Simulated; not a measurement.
# CuF3, PBE +U: a self-consistent calculation at fixed positions

Program: an electronic-structure code (development build), plane waves with its own PAW datasets. The cell is a known structure type with other elements put in, at an estimated volume. It was generated, and needn't be a real material.

## Input

Lengths are in Å, energies in eV and positions fractional. Keys for the starting density, mixing and convergence are left out.

```yaml
crystal:
  lattice:
    - [3.64669809, 0.0, 0.0]
    - [0.0, 3.64669809, 0.0]
    - [0.0, 0.0, 3.64669809]
  atoms:
    - { symbol: Cu, position: [0.0, 0.0, 0.0], spin: 2.0 }
    - { symbol: F, position: [0.5, 0.0, 0.0] }
    - { symbol: F, position: [0.0, 0.5, 0.0] }
    - { symbol: F, position: [0.0, 0.0, 0.5] }
kpoints:
  mp_grid: { grid: [5, 5, 5], shift: [0.0, 0.0, 0.0] }
magnetization:
  spin_polarized: true
scf:
  occupations: { method: gaussian, width: 0.0148 }
hamiltonian:
  pseudopotentials: { kind: paw }
  xc: pbe
  hubbard:
    projectors: all-electron-ortho-atomic
    sites: [{ species: Cu, l: d, u_eff: 1.98 }]
basis:
  ecutwfc: 420
```

## Result

- Free energy: -9046.1017 eV per cell, -2261.5254 eV per atom (its zero depends on the PAW datasets)
- Energy extrapolated to zero smearing: -9046.1014 eV per cell
- Valence electrons: 40
- k-points at the start of the run: 10
- Spin: collinear
- Total spin moment of the cell: about 0.4 μB

Electrons near each atom are the smooth valence density's integral over a sphere (radii in Å: Cu 1.40, F 0.96). The spheres may overlap, only waves up to 11 Å⁻¹ are summed, and the values aren't ionic charges. The spin moments are the program's own, from other spheres that don't overlap.

| Atom | Electrons | Spin moment, μB |
|---|---|---|
| Cu 1 | 20.24 | 0.27 |
| F 2 | 6.72 | 0.04 |
| F 3 | 6.72 | 0.04 |
| F 4 | 6.72 | 0.04 |

Eigenvalues of the Hubbard occupation matrices (spin up; spin down):

- Cu 1 3d: 0.81 0.81 0.99 0.99 0.99; 0.68 0.68 0.99 0.99 0.99

Long-wave Fourier components of the smooth valence density, as its integral over the cell times exp(-iG·r), in electrons:

| h k l | d, Å | Re | Im |
|---|---|---|---|
| 0 0 1 | 3.647 | 21.2 | 0.00 |
| 0 1 0 | 3.647 | 21.2 | 0.00 |
| 1 0 0 | 3.647 | 21.2 | 0.00 |
| 0 1 1 | 2.579 | 8.27 | 0.00 |
| 0 1 -1 | 2.579 | 8.27 | 0.00 |
| 1 0 1 | 2.579 | 8.27 | 0.00 |
| 1 0 -1 | 2.579 | 8.27 | 0.00 |
| 1 1 0 | 2.579 | 8.27 | 0.00 |
| 1 -1 0 | 2.579 | 8.27 | 0.00 |
| 1 1 1 | 2.105 | -0.80 | 0.00 |
| 1 1 -1 | 2.105 | -0.80 | 0.00 |
| 1 -1 1 | 2.105 | -0.80 | 0.00 |
| 1 -1 -1 | 2.105 | -0.80 | 0.00 |
| 0 0 2 | 1.823 | 21.2 | 0.00 |

A later search on this cell and these settings reached a state 1.6 meV per atom lower, so the state above isn't the ground state.
